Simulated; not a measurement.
# Pb2Ti2O6, r2SCAN +U: a self-consistent calculation at fixed positions

Program: an electronic-structure code (development build), plane waves with its own PAW datasets. The cell matches entry 2107524 of the Crystallography Open Database, at 0.995 times its volume per atom.

## Input

Lengths are in Å, energies in eV and positions fractional. Keys for the starting density, mixing and convergence are left out.

```yaml
crystal:
  lattice:
    - [3.91439136, 3.91439136, 0.0]
    - [3.91439136, -3.91439136, 0.0]
    - [0.0, 0.0, 4.095481]
  atoms:
    - { symbol: Pb, position: [0.0, 0.0, 0.0] }
    - { symbol: Pb, position: [0.5, 0.5, 0.0] }
    - { symbol: Ti, position: [0.0, 0.5, 0.5325] }
    - { symbol: Ti, position: [0.5, 0.0, 0.5325] }
    - { symbol: O, position: [0.0, 0.5, 0.096] }
    - { symbol: O, position: [0.5, 0.0, 0.096] }
    - { symbol: O, position: [0.25, 0.25, 0.596] }
    - { symbol: O, position: [0.75, 0.75, 0.596] }
    - { symbol: O, position: [0.25, 0.75, 0.596] }
    - { symbol: O, position: [0.75, 0.25, 0.596] }
kpoints:
  mp_grid: { grid: [3, 3, 5], shift: [0.0, 0.0, 0.0] }
magnetization:
  spin_polarized: true
scf:
  occupations: { method: fermi_dirac }
hamiltonian:
  pseudopotentials: { kind: paw }
  xc: r2scan
  hubbard:
    projectors: all-electron-ortho-atomic
    sites: [{ species: Ti, l: d, u: 7.68, j: 0.97 }]
basis:
  ecutwfc: 500
```

## Result

- Free energy: -32260.7924 eV per cell, -3226.0792 eV per atom (its zero depends on the PAW datasets)
- Energy extrapolated to zero smearing: -32260.7924 eV per cell
- Valence electrons: 88
- k-points at the start of the run: 9
- Spin: collinear, with every site's spin moment under 0.01 μB

Electrons near each atom are the smooth valence density's integral over a sphere (radii in Å: Pb 1.40, Ti 1.40, O 0.95). The spheres may overlap, only waves up to 11 Å⁻¹ are summed, and the values aren't ionic charges.

| Atom | Electrons |
|---|---|
| Pb 1 | 11.82 |
| Pb 2 | 11.82 |
| Ti 3 | 11.80 |
| Ti 4 | 11.80 |
| O 5 | 5.77 |
| O 6 | 5.77 |
| O 7 | 5.78 |
| O 8 | 5.78 |
| O 9 | 5.78 |
| O 10 | 5.78 |

Long-wave Fourier components of the smooth valence density, as its integral over the cell times exp(-iG·r), in electrons:

| h k l | d, Å | Re | Im |
|---|---|---|---|
| 0 0 1 | 4.096 | -6.31 | 9.28 |
| 1 1 0 | 3.914 | -8.45 | 0.00 |
| 1 -1 0 | 3.914 | -8.45 | 0.00 |
| 1 1 1 | 2.830 | 20.0 | 2.24 |
| 1 1 -1 | 2.830 | 20.0 | -2.24 |
| 1 -1 1 | 2.830 | 20.0 | 2.24 |
| 1 -1 -1 | 2.830 | 20.0 | -2.24 |
| 0 2 0 | 2.768 | 18.2 | 0.00 |
| 2 0 0 | 2.768 | 18.2 | 0.00 |
| 0 2 1 | 2.293 | 17.9 | -10.3 |
| 0 2 -1 | 2.293 | 17.9 | 10.3 |
| 2 0 1 | 2.293 | 17.9 | -10.3 |
| 2 0 -1 | 2.293 | 17.9 | 10.3 |
| 0 0 2 | 2.048 | 24.6 | -21.8 |

This state isn't known to be the ground state.
